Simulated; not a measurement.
# K2H2, PBE: a self-consistent calculation at fixed positions

Program: an electronic-structure code (development build), plane waves with its own PAW datasets. The cell is strained, with displaced atoms. It was generated, and needn't be a real material.

## Input

Lengths are in Å, energies in eV and positions fractional. Keys for the starting density, mixing and convergence are left out.

```yaml
crystal:
  lattice:
    - [-2.923943, 5.599954, 2.948693]
    - [2.944728, 0.114619, 2.74024]
    - [2.981916, 2.790248, 0.077431]
  atoms:
    - { symbol: K, position: [0.010762, 0.998813, 0.986018] }
    - { symbol: K, position: [0.487297, 0.476555, 0.030463] }
    - { symbol: H, position: [0.256435, 0.764263, 0.479512] }
    - { symbol: H, position: [0.750672, 0.244636, 0.477938] }
kpoints:
  mp_grid: { grid: [3, 6, 6], shift: [0.0, 0.5, 0.5] }
magnetization:
  spin_polarized: false
scf:
  occupations: { method: fermi_dirac, width: 0.0262 }
  lower_state_search: "off"
hamiltonian:
  pseudopotentials: { kind: paw }
  xc: pbe
basis:
  ecutwfc: 420
```

## Result

- Free energy: -3108.0439 eV per cell, -777.0110 eV per atom (its zero depends on the PAW datasets)
- Energy extrapolated to zero smearing: -3108.0439 eV per cell
- Valence electrons: 20
- k-points at the start of the run: 54
- Spin: not polarised

Electrons near each atom are the smooth valence density's integral over a sphere (radii in Å: K 1.40, H 0.66). The spheres may overlap, only waves up to 11 Å⁻¹ are summed, and the values aren't ionic charges.

| Atom | Electrons |
|---|---|
| K 1 | 7.83 |
| K 2 | 7.84 |
| H 3 | 0.62 |
| H 4 | 0.60 |

Long-wave Fourier components of the smooth valence density, as its integral over the cell times exp(-iG·r), in electrons:

| h k l | d, Å | Re | Im |
|---|---|---|---|
| 1 0 0 | 6.647 | -0.04 | -1.11 |
| 0 1 1 | 3.550 | -0.15 | 0.78 |
| 1 1 1 | 3.339 | 9.19 | 0.20 |
| 2 0 0 | 3.324 | 9.04 | 0.22 |
| 1 0 1 | 3.306 | 0.07 | 0.74 |
| 0 1 0 | 3.266 | 0.17 | -0.74 |
| 0 0 1 | 3.209 | 8.83 | -0.78 |
| 1 -1 0 | 3.155 | 8.80 | -0.76 |
| 1 -1 -1 | 2.958 | 11.6 | -0.41 |
| 2 0 1 | 2.762 | 10.9 | -0.23 |
| 1 1 0 | 2.749 | 10.7 | 0.69 |
| 2 1 1 | 2.624 | 0.16 | -0.67 |
| 1 0 -1 | 2.600 | 0.12 | -1.85 |
| 2 -1 0 | 2.562 | -0.08 | -0.66 |

This state isn't known to be the ground state.
